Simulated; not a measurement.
# KEr2S4, r2SCAN: a self-consistent calculation at fixed positions

Program: an electronic-structure code (development build), plane waves with its own PAW datasets. The cell is a crystal's, with a point defect. It was generated, and needn't be a real material.

## Input

Lengths are in Å, energies in eV and positions fractional. Keys for the starting density, mixing and convergence are left out.

```yaml
crystal:
  lattice:
    - [6.273266, 3.476435, 0.169766]
    - [-2.065163, 3.431531, -0.057556]
    - [2.298535, 1.157279, 7.308514]
  atoms:
    - { symbol: K, position: [0.000966, 0.997891, 0.00211] }
    - { symbol: Er, position: [0.995448, 0.491347, 0.504951] }
    - { symbol: Er, position: [0.4988, 0.992875, 0.500043] }
    - { symbol: S, position: [0.272014, 0.481197, 0.703195] }
    - { symbol: S, position: [0.77012, 0.999991, 0.700681] }
    - { symbol: S, position: [0.231897, 0.988208, 0.302163] }
    - { symbol: S, position: [0.735491, 0.500638, 0.295131] }
kpoints:
  mp_grid: { grid: [3, 5, 3], shift: [0.0, 0.0, 0.5] }
magnetization:
  spin_polarized: false
scf:
  occupations: { method: fermi_dirac }
  lower_state_search: standard
hamiltonian:
  pseudopotentials: { kind: paw }
  xc: r2scan
basis:
  ecutwfc: 500
```

## Result

- Free energy: -29371.0683 eV per cell, -4195.8669 eV per atom (its zero depends on the PAW datasets)
- Energy extrapolated to zero smearing: -29370.7348 eV per cell
- Valence electrons: 77
- k-points at the start of the run: 23
- Spin: not polarised

Electrons near each atom are the smooth valence density's integral over a sphere (radii in Å: K 1.40, Er 1.40, S 1.32). The spheres may overlap, only waves up to 11 Å⁻¹ are summed, and the values aren't ionic charges.

| Atom | Electrons |
|---|---|
| K 1 | 7.85 |
| Er 2 | 19.88 |
| Er 3 | 19.85 |
| S 4 | 5.32 |
| S 5 | 5.28 |
| S 6 | 5.25 |
| S 7 | 5.31 |

Long-wave Fourier components of the smooth valence density, as its integral over the cell times exp(-iG·r), in electrons:

| h k l | d, Å | Re | Im |
|---|---|---|---|
| 0 0 1 | 7.244 | -38.4 | 0.53 |
| 1 0 0 | 6.707 | 7.69 | 0.39 |
| 1 0 1 | 6.114 | 7.48 | 0.01 |
| 1 0 -1 | 4.232 | 6.17 | -0.61 |
| 0 1 0 | 4.001 | 6.18 | -0.24 |
| 1 0 2 | 3.796 | 6.30 | -0.91 |
| 0 0 2 | 3.622 | 26.6 | -1.13 |
| 2 0 1 | 3.560 | -25.0 | -0.84 |
| 0 1 -1 | 3.544 | 4.85 | 0.76 |
| 1 -1 0 | 3.473 | -23.9 | 0.76 |
| 0 1 1 | 3.462 | 6.09 | -0.23 |
| 1 -1 1 | 3.420 | 24.0 | -0.83 |
| 1 1 0 | 3.401 | -23.9 | -2.01 |
| 2 0 0 | 3.354 | 24.1 | 1.43 |

This state isn't known to be the ground state.
